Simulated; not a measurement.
# Sr2Cu3S2O2, r2SCAN +U: a self-consistent calculation at fixed positions

Program: an electronic-structure code (development build), plane waves with its own PAW datasets. The cell is strained, with displaced atoms. It was generated, and needn't be a real material.

## Input

Lengths are in Å, energies in eV and positions fractional. Keys for the starting density, mixing and convergence are left out.

```yaml
crystal:
  lattice:
    - [0.156838, 4.056164, -0.003565]
    - [3.884133, 0.156838, -0.011078]
    - [2.046226, 2.114786, -8.885993]
  atoms:
    - { symbol: Sr, position: [0.64213, 0.581622, 0.811258] }
    - { symbol: Sr, position: [0.389996, 0.433129, 0.149375] }
    - { symbol: Cu, position: [0.059013, 0.999239, 0.985461] }
    - { symbol: S, position: [0.192133, 0.127762, 0.674545] }
    - { symbol: S, position: [0.791612, 0.822577, 0.335337] }
    - { symbol: Cu, position: [0.245129, 0.691211, 0.516304] }
    - { symbol: Cu, position: [0.705372, 0.248945, 0.523096] }
    - { symbol: O, position: [0.035779, 0.481195, 0.990552] }
    - { symbol: O, position: [0.468273, 0.011561, 0.988243] }
kpoints:
  mp_grid: { grid: [5, 5, 2], shift: [0.0, 0.5, 0.5] }
magnetization:
  spin_polarized: false
scf:
  occupations: { method: methfessel_paxton, width: 0.0283 }
  lower_state_search: "off"
hamiltonian:
  pseudopotentials: { kind: paw }
  xc: r2scan
  hubbard:
    projectors: all-electron-ortho-atomic
    sites: [{ species: Cu, l: d, u: 4.63, j: 0.98 }]
basis:
  ecutwfc: 500
```

## Result

- Free energy: -29957.8641 eV per cell, -3328.6516 eV per atom (its zero depends on the PAW datasets)
- Energy extrapolated to zero smearing: -29957.8641 eV per cell
- Valence electrons: 101
- k-points at the start of the run: 25
- Spin: not polarised

Electrons near each atom are the smooth valence density's integral over a sphere (radii in Å: Sr 1.40, Cu 1.40, S 1.32, O 0.95). The spheres may overlap, only waves up to 11 Å⁻¹ are summed, and the values aren't ionic charges.

| Atom | Electrons |
|---|---|
| Sr 1 | 8.18 |
| Sr 2 | 8.22 |
| Cu 3 | 19.65 |
| S 4 | 5.53 |
| S 5 | 5.35 |
| Cu 6 | 18.54 |
| Cu 7 | 18.58 |
| O 8 | 5.74 |
| O 9 | 5.83 |

Eigenvalues of the Hubbard occupation matrices (for one spin):

- Cu 3 3d: 0.79 0.97 0.99 1.00 1.00
- Cu 6 3d: 0.98 0.99 0.99 0.99 0.99
- Cu 7 3d: 0.98 0.99 0.99 0.99 0.99

Long-wave Fourier components of the smooth valence density, as its integral over the cell times exp(-iG·r), in electrons:

| h k l | d, Å | Re | Im |
|---|---|---|---|
| 0 0 1 | 8.879 | -3.19 | 8.17 |
| 0 0 2 | 4.439 | 47.9 | -5.13 |
| 1 0 1 | 3.947 | 12.3 | -6.75 |
| 1 0 0 | 3.944 | 4.72 | -7.61 |
| 0 1 1 | 3.791 | 15.7 | 0.68 |
| 0 1 0 | 3.782 | 3.79 | -0.79 |
| 1 0 2 | 3.343 | 4.02 | -5.07 |
| 1 0 -1 | 3.338 | 14.3 | -8.67 |
| 0 1 2 | 3.251 | 2.97 | 2.08 |
| 0 1 -1 | 3.234 | 13.2 | -1.83 |
| 0 0 3 | 2.959 | -7.71 | 12.4 |
| 1 1 1 | 2.916 | -9.41 | -10.2 |
| 1 1 2 | 2.775 | 37.1 | -0.76 |
| 1 1 0 | 2.766 | 30.9 | 3.45 |

This state isn't known to be the ground state.
